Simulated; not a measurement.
# Nb3CsO10Sr2, a composed functional: a self-consistent calculation at fixed positions

Program: an electronic-structure code (development build), plane waves with its own PAW datasets. The cell matches entry 1526805 of the Crystallography Open Database, at 1.000 times its volume per atom.

## Input

Lengths are in Å, energies in eV and positions fractional. Keys for the starting density, mixing and convergence are left out.

```yaml
crystal:
  lattice:
    - [3.9077, 0.0, 0.0]
    - [0.0, 3.9077, 0.0]
    - [0.0, 0.0, 15.414]
  atoms:
    - { symbol: Nb, position: [0.0, 0.0, 0.2839] }
    - { symbol: Nb, position: [0.0, 0.0, 0.7161] }
    - { symbol: Cs, position: [0.5, 0.5, 0.5] }
    - { symbol: Nb, position: [0.0, 0.0, 0.0] }
    - { symbol: O, position: [0.0, 0.0, 0.128] }
    - { symbol: O, position: [0.0, 0.0, 0.872] }
    - { symbol: O, position: [0.0, 0.5, 0.0] }
    - { symbol: O, position: [0.5, 0.0, 0.0] }
    - { symbol: Sr, position: [0.5, 0.5, 0.1445] }
    - { symbol: Sr, position: [0.5, 0.5, 0.8555] }
    - { symbol: O, position: [0.0, 0.0, 0.39] }
    - { symbol: O, position: [0.0, 0.0, 0.61] }
    - { symbol: O, position: [0.0, 0.5, 0.258] }
    - { symbol: O, position: [0.5, 0.0, 0.258] }
    - { symbol: O, position: [0.0, 0.5, 0.742] }
    - { symbol: O, position: [0.5, 0.0, 0.742] }
kpoints:
  mp_grid: { grid: [5, 5, 2], shift: [0.0, 0.0, 0.5] }
magnetization:
  spin_polarized: false
scf:
  occupations: { method: gaussian, width: 0.107 }
  lower_state_search: "off"
hamiltonian:
  pseudopotentials: { kind: paw }
  xc: { exchange: r2scan, correlation: pbesol }
basis:
  ecutwfc: 500
```

## Result

- Free energy: -32254.1712 eV per cell, -2015.8857 eV per atom (its zero depends on the PAW datasets)
- Energy extrapolated to zero smearing: -32254.1712 eV per cell
- Valence electrons: 128
- k-points at the start of the run: 6
- Spin: not polarised

Electrons near each atom are the smooth valence density's integral over a sphere (radii in Å: Nb 1.40, Cs 1.40, O 0.95, Sr 1.40). The spheres may overlap, only waves up to 11 Å⁻¹ are summed, and the values aren't ionic charges.

| Atom | Electrons |
|---|---|
| Nb 1 | 12.68 |
| Nb 2 | 12.68 |
| Cs 3 | 6.69 |
| Nb 4 | 12.21 |
| O 5 | 5.77 |
| O 6 | 5.77 |
| O 7 | 5.87 |
| O 8 | 5.87 |
| Sr 9 | 8.03 |
| Sr 10 | 8.03 |
| O 11 | 5.95 |
| O 12 | 5.95 |
| O 13 | 5.84 |
| O 14 | 5.84 |
| O 15 | 5.84 |
| O 16 | 5.84 |

Long-wave Fourier components of the smooth valence density, as its integral over the cell times exp(-iG·r), in electrons:

| h k l | d, Å | Re | Im |
|---|---|---|---|
| 0 0 1 | 15.414 | 20.3 | 0.00 |
| 0 0 2 | 7.707 | -16.1 | 0.00 |
| 0 0 3 | 5.138 | 13.8 | 0.00 |
| 0 1 0 | 3.908 | 29.2 | 0.00 |
| 1 0 0 | 3.908 | 29.2 | 0.00 |
| 0 0 4 | 3.853 | 23.6 | 0.00 |
| 0 1 1 | 3.788 | 1.06 | 0.00 |
| 0 1 -1 | 3.788 | 1.06 | 0.00 |
| 1 0 1 | 3.788 | 1.06 | 0.00 |
| 1 0 -1 | 3.788 | 1.06 | 0.00 |
| 0 1 2 | 3.485 | -5.95 | 0.00 |
| 0 1 -2 | 3.485 | -5.95 | 0.00 |
| 1 0 2 | 3.485 | -5.95 | 0.00 |
| 1 0 -2 | 3.485 | -5.95 | 0.00 |

This state isn't known to be the ground state.
